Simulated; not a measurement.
# Eu2Cl2O4H4, r2SCAN: a self-consistent calculation at fixed positions

Program: an electronic-structure code (development build), plane waves with its own PAW datasets. The cell is strained, with displaced atoms. It was generated, and needn't be a real material.

## Input

Lengths are in Å, energies in eV and positions fractional. Keys for the starting density, mixing and convergence are left out.

```yaml
crystal:
  lattice:
    - [6.046366, -0.030899, -0.042804]
    - [-0.01897, 3.739859, -0.024245]
    - [-2.525032, -0.027315, 6.119856]
  atoms:
    - { symbol: Eu, position: [0.307421, 0.229964, 0.130216] }
    - { symbol: Eu, position: [0.698194, 0.737525, 0.874854] }
    - { symbol: Cl, position: [0.23797, 0.743606, 0.426474] }
    - { symbol: Cl, position: [0.748365, 0.264335, 0.553224] }
    - { symbol: O, position: [0.092621, 0.75099, 0.927588] }
    - { symbol: O, position: [0.90368, 0.254342, 0.085631] }
    - { symbol: O, position: [0.551278, 0.763909, 0.161029] }
    - { symbol: O, position: [0.427458, 0.22356, 0.832056] }
    - { symbol: H, position: [0.067412, 0.756027, 0.765496] }
    - { symbol: H, position: [0.927899, 0.264556, 0.237525] }
    - { symbol: H, position: [0.690815, 0.742524, 0.310328] }
    - { symbol: H, position: [0.304132, 0.248397, 0.688296] }
kpoints:
  mp_grid: { grid: [3, 5, 3], shift: [0.0, 0.5, 0.5] }
magnetization:
  spin_polarized: false
scf:
  occupations: { method: fermi_dirac }
  lower_state_search: standard
hamiltonian:
  pseudopotentials: { kind: paw }
  xc: r2scan
basis:
  ecutwfc: 500
```

## Result

- Free energy: -22066.2067 eV per cell, -1838.8506 eV per atom (its zero depends on the PAW datasets)
- Energy extrapolated to zero smearing: -22066.2030 eV per cell
- Valence electrons: 76
- k-points at the start of the run: 23
- Spin: not polarised

Electrons near each atom are the smooth valence density's integral over a sphere (radii in Å: Eu 1.40, Cl 1.28, O 0.95, H 0.66). The spheres may overlap, only waves up to 11 Å⁻¹ are summed, and the values aren't ionic charges.

| Atom | Electrons |
|---|---|
| Eu 1 | 14.74 |
| Eu 2 | 14.68 |
| Cl 3 | 6.30 |
| Cl 4 | 6.29 |
| O 5 | 5.89 |
| O 6 | 5.94 |
| O 7 | 5.88 |
| O 8 | 5.92 |
| H 9 | 0.92 |
| H 10 | 1.08 |
| H 11 | 0.92 |
| H 12 | 1.07 |

Long-wave Fourier components of the smooth valence density, as its integral over the cell times exp(-iG·r), in electrons:

| h k l | d, Å | Re | Im |
|---|---|---|---|
| 0 0 1 | 6.101 | 24.2 | -1.32 |
| 1 0 0 | 5.572 | -9.14 | -0.43 |
| 1 0 -1 | 5.253 | 10.6 | -0.24 |
| 0 1 0 | 3.740 | 1.05 | 0.09 |
| 1 0 1 | 3.494 | -13.1 | -0.14 |
| 1 0 -2 | 3.262 | 14.8 | 0.75 |
| 0 1 -1 | 3.207 | 9.23 | 1.84 |
| 0 1 1 | 3.170 | -6.59 | -0.20 |
| 1 -1 0 | 3.126 | 8.48 | -2.84 |
| 1 1 0 | 3.085 | -11.1 | -2.00 |
| 0 0 2 | 3.051 | 3.28 | 0.07 |
| 1 -1 -1 | 3.050 | 7.79 | -2.48 |
| 1 1 -1 | 3.043 | -9.64 | -0.71 |
| 2 0 -1 | 3.015 | -4.35 | 1.44 |

This state isn't known to be the ground state.
